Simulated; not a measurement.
# Hg2Pd2, LDA +U with spin-orbit coupling: a self-consistent calculation at fixed positions

Program: an electronic-structure code (development build), plane waves with its own PAW datasets. The cell is strained, with displaced atoms. It was generated, and needn't be a real material.

## Input

Lengths are in Å, energies in eV and positions fractional. Keys for the starting density, mixing and convergence are left out.

```yaml
crystal:
  lattice:
    - [4.176631, 0.062942, 0.076937]
    - [0.062942, 4.160392, 0.023022]
    - [0.066762, 0.019978, 3.763809]
  atoms:
    - { symbol: Hg, position: [0.97336, 0.999743, 0.032709] }
    - { symbol: Pd, position: [0.999692, 0.53941, 0.482044], spin: 1, spin_axis: [0.01773, 0.00531, 0.99983] }
    - { symbol: Pd, position: [0.5116, 0.035679, 0.470786], spin: 1, spin_axis: [0.01773, 0.00531, 0.99983] }
    - { symbol: Hg, position: [0.46598, 0.525085, 0.981799] }
kpoints:
  mp_grid: { grid: [4, 4, 5], shift: [0.0, 0.5, 0.5] }
magnetization:
  noncollinear: true
  spin_orbit: true
scf:
  occupations: { method: fermi_dirac, width: 0.0348 }
hamiltonian:
  pseudopotentials: { kind: paw_fr }
  xc: lda
  hubbard:
    projectors: all-electron-ortho-atomic
    sites: [{ species: Pd, l: d, u_eff: 0.51 }]
basis:
  ecutwfc: 420
```

## Result

- Free energy: -40816.6325 eV per cell, -10204.1581 eV per atom (its zero depends on the PAW datasets)
- Energy extrapolated to zero smearing: -40816.6304 eV per cell
- Valence electrons: 76
- k-points at the start of the run: 80
- Spin: spinor wavefunctions, with every site's spin moment under 0.01 μB

Electrons near each atom are the smooth valence density's integral over a sphere (radii in Å: Hg 1.40, Pd 1.40). The spheres may overlap, only waves up to 11 Å⁻¹ are summed, and the values aren't ionic charges.

| Atom | Electrons |
|---|---|
| Hg 1 | 18.86 |
| Pd 2 | 17.41 |
| Pd 3 | 17.40 |
| Hg 4 | 18.79 |

Eigenvalues of the Hubbard occupation matrices (spin and orbital together):

- Pd 2 4d: 0.94 0.94 0.95 0.95 0.96 0.96 0.98 0.98 0.98 0.98
- Pd 3 4d: 0.94 0.94 0.95 0.95 0.96 0.96 0.98 0.98 0.98 0.98

Long-wave Fourier components of the smooth valence density, as its integral over the cell times exp(-iG·r), in electrons:

| h k l | d, Å | Re | Im |
|---|---|---|---|
| 1 0 0 | 4.173 | 0.17 | 0.36 |
| 0 1 0 | 4.159 | 0.27 | 2.77 |
| 0 0 1 | 3.762 | 2.02 | -5.33 |
| 1 1 0 | 2.991 | 2.29 | 9.05 |
| 1 -1 0 | 2.903 | 1.04 | 1.90 |
| 1 0 1 | 2.845 | 0.63 | -4.34 |
| 0 1 1 | 2.804 | -0.32 | -2.91 |
| 0 1 -1 | 2.776 | 0.37 | 6.00 |
| 1 0 -1 | 2.746 | -1.02 | 1.50 |
| 1 1 1 | 2.380 | 38.0 | -0.97 |
| 1 -1 1 | 2.318 | 34.9 | 10.2 |
| 1 1 -1 | 2.304 | 34.5 | -4.39 |
| 1 -1 -1 | 2.278 | 35.3 | 6.65 |
| 2 0 0 | 2.087 | 31.0 | 5.00 |

This state isn't known to be the ground state.
